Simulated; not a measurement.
# Mn6Pb2Cl6, a composed functional: a self-consistent calculation at fixed positions

Program: an electronic-structure code (development build), plane waves with its own PAW datasets. The cell is a known structure type with other elements put in, then strained and with its atoms displaced. It was generated, and needn't be a real material.

## Input

Lengths are in Å, energies in eV and positions fractional. Keys for the starting density, mixing and convergence are left out.

```yaml
crystal:
  lattice:
    - [3.770981, 6.492376, -0.023423]
    - [-3.713924, 6.459434, 0.031591]
    - [-0.05141, 0.004407, 7.025686]
  atoms:
    - { symbol: Mn, position: [0.005978, 0.991177, 0.51308] }
    - { symbol: Mn, position: [0.501828, 0.488469, 0.004459] }
    - { symbol: Mn, position: [0.002597, 0.509287, 0.001015] }
    - { symbol: Mn, position: [0.498527, 0.002921, 0.980481] }
    - { symbol: Mn, position: [0.326977, 0.340658, 0.510077] }
    - { symbol: Mn, position: [0.669096, 0.65848, 0.511099] }
    - { symbol: Pb, position: [0.340564, 0.329151, 0.853686] }
    - { symbol: Pb, position: [0.649809, 0.671482, 0.159516] }
    - { symbol: Cl, position: [0.159188, 0.158769, 0.320389] }
    - { symbol: Cl, position: [0.666729, 0.164479, 0.335375] }
    - { symbol: Cl, position: [0.171494, 0.65493, 0.318136] }
    - { symbol: Cl, position: [0.847869, 0.826461, 0.672557] }
    - { symbol: Cl, position: [0.313181, 0.837324, 0.681413] }
    - { symbol: Cl, position: [0.816959, 0.348587, 0.66008] }
kpoints:
  mp_grid: { grid: [3, 3, 3], shift: [0.0, 0.5, 0.0] }
magnetization:
  spin_polarized: false
scf:
  occupations: { method: fermi_dirac }
  lower_state_search: "off"
hamiltonian:
  pseudopotentials: { kind: paw }
  xc: { exchange: r2scan, correlation: pbesol }
total_charge: -2
basis:
  ecutwfc: 500
```

## Result

- Free energy: -53808.2816 eV per cell, -3843.4487 eV per atom (its zero depends on the PAW datasets)
- Energy extrapolated to zero smearing: -53808.0790 eV per cell
- Valence electrons: 162
- k-points at the start of the run: 14
- Spin: not polarised

Electrons near each atom are the smooth valence density's integral over a sphere (radii in Å: Mn 1.40, Pb 1.40, Cl 1.28). The spheres may overlap, only waves up to 11 Å⁻¹ are summed, and the values aren't ionic charges.

| Atom | Electrons |
|---|---|
| Mn 1 | 14.36 |
| Mn 2 | 14.40 |
| Mn 3 | 14.19 |
| Mn 4 | 14.42 |
| Mn 5 | 14.24 |
| Mn 6 | 14.34 |
| Pb 7 | 12.75 |
| Pb 8 | 12.53 |
| Cl 9 | 6.26 |
| Cl 10 | 6.26 |
| Cl 11 | 6.27 |
| Cl 12 | 6.29 |
| Cl 13 | 6.29 |
| Cl 14 | 6.33 |

Long-wave Fourier components of the smooth valence density, as its integral over the cell times exp(-iG·r), in electrons:

| h k l | d, Å | Re | Im |
|---|---|---|---|
| 0 0 1 | 7.025 | -3.02 | 3.34 |
| 1 0 0 | 6.505 | -19.9 | -1.59 |
| 1 1 0 | 6.476 | -17.1 | 2.10 |
| 0 1 0 | 6.455 | -20.8 | 0.57 |
| 1 0 -1 | 4.802 | -29.7 | -1.21 |
| 0 1 1 | 4.785 | -12.8 | 1.15 |
| 1 1 1 | 4.765 | -29.9 | 0.75 |
| 1 1 -1 | 4.758 | -13.7 | 3.40 |
| 1 0 1 | 4.745 | -16.1 | -1.68 |
| 0 1 -1 | 4.722 | -26.3 | -3.20 |
| 2 1 0 | 3.754 | 32.9 | 1.37 |
| 1 -1 0 | 3.742 | 32.7 | -3.79 |
| 1 2 0 | 3.725 | 32.7 | -1.26 |
| 0 0 2 | 3.513 | 46.7 | -2.68 |

This state isn't known to be the ground state.
